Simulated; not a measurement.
# NdP2Mn2, r2SCAN: a self-consistent calculation at fixed positions

Program: an electronic-structure code (development build), plane waves with its own PAW datasets. The cell is a known structure type with other elements put in, at an estimated volume. It was generated, and needn't be a real material.

## Input

Lengths are in Å, energies in eV and positions fractional. Keys for the starting density, mixing and convergence are left out.

```yaml
crystal:
  lattice:
    - [2.0643665, 3.5755848, 0.0]
    - [-2.0643665, 3.5755848, 0.0]
    - [0.0, 0.0, 7.00977899]
  atoms:
    - { symbol: Nd, position: [0.0, 0.0, 0.0] }
    - { symbol: P, position: [0.3333, 0.3334, 0.26] }
    - { symbol: P, position: [0.6667, 0.6666, 0.74] }
    - { symbol: Mn, position: [0.3333, 0.3334, 0.62] }
    - { symbol: Mn, position: [0.6667, 0.6666, 0.38] }
kpoints:
  mp_grid: { grid: [5, 5, 3], shift: [0.0, 0.0, 0.0] }
magnetization:
  spin_polarized: false
scf:
  occupations: { method: fermi_dirac }
  lower_state_search: standard
hamiltonian:
  pseudopotentials: { kind: paw }
  xc: r2scan
basis:
  ecutwfc: 500
```

## Result

- Free energy: -16669.7410 eV per cell, -3333.9482 eV per atom (its zero depends on the PAW datasets)
- Energy extrapolated to zero smearing: -16669.4770 eV per cell
- Valence electrons: 54
- k-points at the start of the run: 24
- Spin: not polarised

Electrons near each atom are the smooth valence density's integral over a sphere (radii in Å: Nd 1.40, P 1.39, Mn 1.40). The spheres may overlap, only waves up to 11 Å⁻¹ are summed, and the values aren't ionic charges.

| Atom | Electrons |
|---|---|
| Nd 1 | 11.46 |
| P 2 | 4.59 |
| P 3 | 4.59 |
| Mn 4 | 14.26 |
| Mn 5 | 14.26 |

Long-wave Fourier components of the smooth valence density, as its integral over the cell times exp(-iG·r), in electrons:

| h k l | d, Å | Re | Im |
|---|---|---|---|
| 0 0 1 | 7.010 | -8.93 | 0.00 |
| 0 1 0 | 3.576 | -6.00 | 0.00 |
| 1 0 0 | 3.576 | -5.99 | 0.00 |
| 1 1 0 | 3.576 | -5.99 | 0.00 |
| 0 0 2 | 3.505 | 4.37 | 0.00 |
| 0 1 1 | 3.185 | 24.2 | 0.00 |
| 0 1 -1 | 3.185 | 5.61 | 0.00 |
| 1 0 1 | 3.185 | 24.2 | 0.00 |
| 1 0 -1 | 3.185 | 5.60 | 0.00 |
| 1 1 1 | 3.185 | 5.60 | 0.00 |
| 1 1 -1 | 3.185 | 24.2 | 0.00 |
| 0 1 2 | 2.503 | -10.0 | 0.00 |
| 0 1 -2 | 2.503 | 21.1 | 0.00 |
| 1 0 2 | 2.503 | -10.0 | 0.00 |

This state isn't known to be the ground state.
